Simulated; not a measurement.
# Eu2N2Cl2C, PBE: a self-consistent calculation at fixed positions

Program: an electronic-structure code (development build), plane waves with its own PAW datasets. The cell is strained, with displaced atoms. It was generated, and needn't be a real material.

## Input

Lengths are in Å, energies in eV and positions fractional. Keys for the starting density, mixing and convergence are left out.

```yaml
crystal:
  lattice:
    - [-0.060934, 4.08441, 0.015544]
    - [4.756465, -2.111496, 0.031651]
    - [0.929233, -0.040766, -7.127777]
  atoms:
    - { symbol: Eu, position: [0.324641, 0.644725, 0.270058] }
    - { symbol: Eu, position: [0.68631, 0.363853, 0.730354] }
    - { symbol: "N", position: [0.117913, 0.235528, 0.552696] }
    - { symbol: "N", position: [0.88666, 0.768414, 0.445366] }
    - { symbol: Cl, position: [0.362735, 0.740863, 0.851574] }
    - { symbol: Cl, position: [0.630913, 0.256824, 0.151288] }
    - { symbol: C, position: [0.010979, 0.000901, 0.496598] }
kpoints:
  mp_grid: { grid: [5, 4, 3], shift: [0.5, 0.0, 0.5] }
magnetization:
  spin_polarized: false
scf:
  occupations: { method: fermi_dirac }
  lower_state_search: "off"
hamiltonian:
  pseudopotentials: { kind: paw }
  xc: pbe
basis:
  ecutwfc: 420
```

## Result

- Free energy: -20707.2901 eV per cell, -2958.1843 eV per atom (its zero depends on the PAW datasets)
- Energy extrapolated to zero smearing: -20706.3980 eV per cell
- Valence electrons: 62
- k-points at the start of the run: 31
- Spin: not polarised

Electrons near each atom are the smooth valence density's integral over a sphere (radii in Å: Eu 1.40, N 1.02, Cl 1.28, C 1.06). The spheres may overlap, only waves up to 11 Å⁻¹ are summed, and the values aren't ionic charges.

| Atom | Electrons |
|---|---|
| Eu 1 | 14.80 |
| Eu 2 | 14.80 |
| N 3 | 5.36 |
| N 4 | 5.43 |
| Cl 5 | 6.27 |
| Cl 6 | 6.27 |
| C 7 | 5.38 |

Long-wave Fourier components of the smooth valence density, as its integral over the cell times exp(-iG·r), in electrons:

| h k l | d, Å | Re | Im |
|---|---|---|---|
| 0 0 1 | 7.135 | -8.88 | -0.19 |
| 0 1 0 | 4.690 | -13.2 | 0.40 |
| 0 1 1 | 4.156 | 11.6 | -0.62 |
| 1 -1 0 | 3.783 | -7.94 | -0.19 |
| 0 1 -1 | 3.718 | -14.6 | 0.66 |
| 1 0 0 | 3.705 | -6.99 | -0.06 |
| 0 0 2 | 3.568 | -15.6 | 0.29 |
| 1 -1 -1 | 3.423 | -23.0 | 0.37 |
| 1 0 1 | 3.344 | -22.3 | 0.81 |
| 1 -1 1 | 3.268 | 2.77 | -0.13 |
| 1 0 -1 | 3.235 | 2.78 | -0.54 |
| 0 1 2 | 3.021 | -0.11 | -0.10 |
| 0 1 -2 | 2.687 | 26.2 | -0.39 |
| 1 -1 -2 | 2.671 | 19.2 | -0.11 |

This state isn't known to be the ground state.
